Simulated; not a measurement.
# Cu2Er2Sn2, PBEsol: a self-consistent calculation at fixed positions

Program: an electronic-structure code (development build), plane waves with its own PAW datasets. The cell is a known structure type with other elements put in, at an estimated volume. It was generated, and needn't be a real material.

## Input

Lengths are in Å, energies in eV and positions fractional. Keys for the starting density, mixing and convergence are left out.

```yaml
crystal:
  lattice:
    - [2.228783, 3.86036, 0.0]
    - [-2.228783, 3.86036, 0.0]
    - [0.0, 0.0, 7.649738]
  atoms:
    - { symbol: Cu, position: [0.3333, 0.3334, 0.25] }
    - { symbol: Cu, position: [0.6666, 0.6667, 0.75] }
    - { symbol: Er, position: [0.0, 0.0, 0.0] }
    - { symbol: Er, position: [0.0, 0.0, 0.5] }
    - { symbol: Sn, position: [0.3333, 0.3334, 0.75] }
    - { symbol: Sn, position: [0.6666, 0.6667, 0.25] }
kpoints:
  mp_grid: { grid: [5, 5, 3], shift: [0.0, 0.0, 0.5] }
magnetization:
  spin_polarized: false
scf:
  occupations: { method: fermi_dirac }
  lower_state_search: "off"
hamiltonian:
  pseudopotentials: { kind: paw }
  xc: pbesol
basis:
  ecutwfc: 420
```

## Result

- Free energy: -49025.2143 eV per cell, -8170.8691 eV per atom (its zero depends on the PAW datasets)
- Energy extrapolated to zero smearing: -49024.6313 eV per cell
- Valence electrons: 110
- k-points at the start of the run: 18
- Spin: not polarised

Electrons near each atom are the smooth valence density's integral over a sphere (radii in Å: Cu 1.40, Er 1.40, Sn 1.40). The spheres may overlap, only waves up to 11 Å⁻¹ are summed, and the values aren't ionic charges.

| Atom | Electrons |
|---|---|
| Cu 1 | 18.61 |
| Cu 2 | 18.61 |
| Er 3 | 20.01 |
| Er 4 | 20.01 |
| Sn 5 | 12.49 |
| Sn 6 | 12.49 |

Long-wave Fourier components of the smooth valence density, as its integral over the cell times exp(-iG·r), in electrons:

| h k l | d, Å | Re | Im |
|---|---|---|---|
| 0 1 0 | 3.860 | 7.43 | 0.01 |
| 1 0 0 | 3.860 | 7.43 | -0.01 |
| 1 1 0 | 3.860 | 7.45 | 0.00 |
| 0 0 2 | 3.825 | -18.3 | 0.00 |
| 0 1 1 | 3.446 | -10.9 | 0.00 |
| 0 1 -1 | 3.446 | 10.9 | 0.00 |
| 1 0 1 | 3.446 | -10.9 | 0.00 |
| 1 0 -1 | 3.446 | 10.9 | 0.00 |
| 1 1 1 | 3.446 | 10.9 | 0.00 |
| 1 1 -1 | 3.446 | -10.9 | 0.00 |
| 0 1 2 | 2.717 | 48.5 | -0.01 |
| 0 1 -2 | 2.717 | 48.5 | -0.01 |
| 1 0 2 | 2.717 | 48.5 | 0.01 |
| 1 0 -2 | 2.717 | 48.5 | 0.01 |

This state isn't known to be the ground state.
